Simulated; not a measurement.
# CdRb2Au3Sb2, a composed functional: a self-consistent calculation at fixed positions

Program: an electronic-structure code (development build), plane waves with its own PAW datasets. The cell is a crystal's, with a point defect. It was generated, and needn't be a real material.

## Input

Lengths are in Å, energies in eV and positions fractional. Keys for the starting density, mixing and convergence are left out.

```yaml
crystal:
  lattice:
    - [3.134104, 5.365725, 0.059757]
    - [-3.18706, 5.396299, 0.098607]
    - [-3.213003, 1.911554, 6.92834]
  atoms:
    - { symbol: Cd, position: [0.500284, 0.998843, 0.527882] }
    - { symbol: Rb, position: [0.032648, 0.869016, 0.244322] }
    - { symbol: Rb, position: [0.894687, 0.193854, 0.759459] }
    - { symbol: Au, position: [0.504418, 0.52205, 0.972972] }
    - { symbol: Au, position: [0.969638, 0.515289, 0.019831] }
    - { symbol: Au, position: [0.490518, 0.012402, 0.002616] }
    - { symbol: Sb, position: [0.221353, 0.512549, 0.740684] }
    - { symbol: Sb, position: [0.781986, 0.520646, 0.247123] }
kpoints:
  mp_grid: { grid: [4, 4, 3], shift: [0.5, 0.0, 0.5] }
magnetization:
  spin_polarized: false
scf:
  occupations: { method: fermi_dirac, width: 0.0161 }
  lower_state_search: "off"
hamiltonian:
  pseudopotentials: { kind: paw }
  xc:
    exchange: { pbe: { weight: 1.0, kappa: 0.852, mu: 0.1343 } }
    correlation: { pbe: { weight: 1.0, beta: 0.0604 } }
basis:
  ecutwfc: 420
```

## Result

- Free energy: -66490.0413 eV per cell, -8311.2552 eV per atom (its zero depends on the PAW datasets)
- Energy extrapolated to zero smearing: -66490.0400 eV per cell
- Valence electrons: 125
- k-points at the start of the run: 24
- Spin: not polarised

Electrons near each atom are the smooth valence density's integral over a sphere (radii in Å: Cd 1.40, Rb 1.40, Au 1.40, Sb 1.40). The spheres may overlap, only waves up to 11 Å⁻¹ are summed, and the values aren't ionic charges.

| Atom | Electrons |
|---|---|
| Cd 1 | 18.54 |
| Rb 2 | 7.50 |
| Rb 3 | 7.49 |
| Au 4 | 17.86 |
| Au 5 | 18.28 |
| Au 6 | 18.03 |
| Sb 7 | 13.31 |
| Sb 8 | 13.83 |

Long-wave Fourier components of the smooth valence density, as its integral over the cell times exp(-iG·r), in electrons:

| h k l | d, Å | Re | Im |
|---|---|---|---|
| 0 0 1 | 6.880 | 33.4 | 3.64 |
| 0 1 1 | 5.324 | -20.3 | 1.87 |
| 1 0 0 | 5.254 | -17.2 | 5.27 |
| 1 1 0 | 5.168 | -27.6 | -3.00 |
| 1 1 1 | 4.829 | -14.6 | 0.15 |
| 1 0 -1 | 4.795 | -17.2 | 12.1 |
| 0 1 0 | 4.784 | -15.7 | 3.70 |
| 0 1 2 | 3.803 | 18.0 | -4.32 |
| 1 0 1 | 3.748 | 17.9 | -4.60 |
| 1 1 -1 | 3.670 | 15.4 | -8.06 |
| 0 0 2 | 3.440 | 22.3 | -5.62 |
| 1 1 2 | 3.322 | -28.5 | 9.49 |
| 1 0 -2 | 3.279 | -36.7 | 2.23 |
| 0 1 -1 | 3.256 | -33.3 | 1.46 |

This state isn't known to be the ground state.
